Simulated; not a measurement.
# Ge4Mn4, a composed functional: a self-consistent calculation at fixed positions

Program: an electronic-structure code (development build), plane waves with its own PAW datasets. The cell is a known structure type with other elements put in, at an estimated volume. It was generated, and needn't be a real material.

## Input

Lengths are in Å, energies in eV and positions fractional. Keys for the starting density, mixing and convergence are left out.

```yaml
crystal:
  lattice:
    - [6.53475, 0.0, 0.0]
    - [0.0, 3.578034, 0.0]
    - [0.0, 0.0, 4.95442]
  atoms:
    - { symbol: Ge, position: [0.04, 0.25, 0.63] }
    - { symbol: Ge, position: [0.46, 0.75, 0.13] }
    - { symbol: Ge, position: [0.54, 0.25, 0.87] }
    - { symbol: Ge, position: [0.96, 0.75, 0.37] }
    - { symbol: Mn, position: [0.178, 0.25, 0.124] }
    - { symbol: Mn, position: [0.322, 0.75, 0.624] }
    - { symbol: Mn, position: [0.678, 0.25, 0.376] }
    - { symbol: Mn, position: [0.822, 0.75, 0.876] }
kpoints:
  mp_grid: { grid: [3, 5, 4], shift: [0.5, 0.5, 0.5] }
magnetization:
  spin_polarized: false
scf:
  occupations: { method: fermi_dirac, width: 0.011 }
  lower_state_search: "off"
hamiltonian:
  pseudopotentials: { kind: paw }
  xc:
    exchange: { pbe: { weight: 1.0, kappa: 0.564, mu: 0.2351 } }
    correlation: lda
basis:
  ecutwfc: 420
```

## Result

- Free energy: -33031.4291 eV per cell, -4128.9286 eV per atom (its zero depends on the PAW datasets)
- Energy extrapolated to zero smearing: -33031.4221 eV per cell
- Valence electrons: 116
- k-points at the start of the run: 12
- Spin: not polarised

Electrons near each atom are the smooth valence density's integral over a sphere (radii in Å: Ge 1.40, Mn 1.40). The spheres may overlap, only waves up to 11 Å⁻¹ are summed, and the values aren't ionic charges.

| Atom | Electrons |
|---|---|
| Ge 1 | 13.55 |
| Ge 2 | 13.55 |
| Ge 3 | 13.55 |
| Ge 4 | 13.55 |
| Mn 5 | 14.58 |
| Mn 6 | 14.58 |
| Mn 7 | 14.58 |
| Mn 8 | 14.58 |

Long-wave Fourier components of the smooth valence density, as the integral over the cell of the density times exp(-iG·r), in electrons:

| h k l | d, Å | Re | Im |
|---|---|---|---|
| 1 0 1 | 3.948 | -14.4 | 0.00 |
| 1 0 -1 | 3.948 | -14.4 | 0.00 |
| 2 0 0 | 3.267 | 8.38 | 0.00 |
| 0 1 1 | 2.901 | -1.02 | 0.00 |
| 0 1 -1 | 2.901 | 1.02 | 0.00 |
| 2 0 1 | 2.728 | -8.83 | 0.00 |
| 2 0 -1 | 2.728 | 8.83 | 0.00 |
| 1 1 1 | 2.651 | -18.5 | 0.00 |
| 1 1 -1 | 2.651 | -18.5 | 0.00 |
| 1 -1 1 | 2.651 | 18.5 | 0.00 |
| 1 -1 -1 | 2.651 | 18.5 | 0.00 |
| 0 0 2 | 2.477 | -1.71 | 0.00 |
| 2 1 0 | 2.413 | -44.4 | 0.00 |
| 2 -1 0 | 2.413 | 44.4 | 0.00 |

This state isn't known to be the ground state. Spin polarisation was switched off, and a magnetic state may lie much lower.
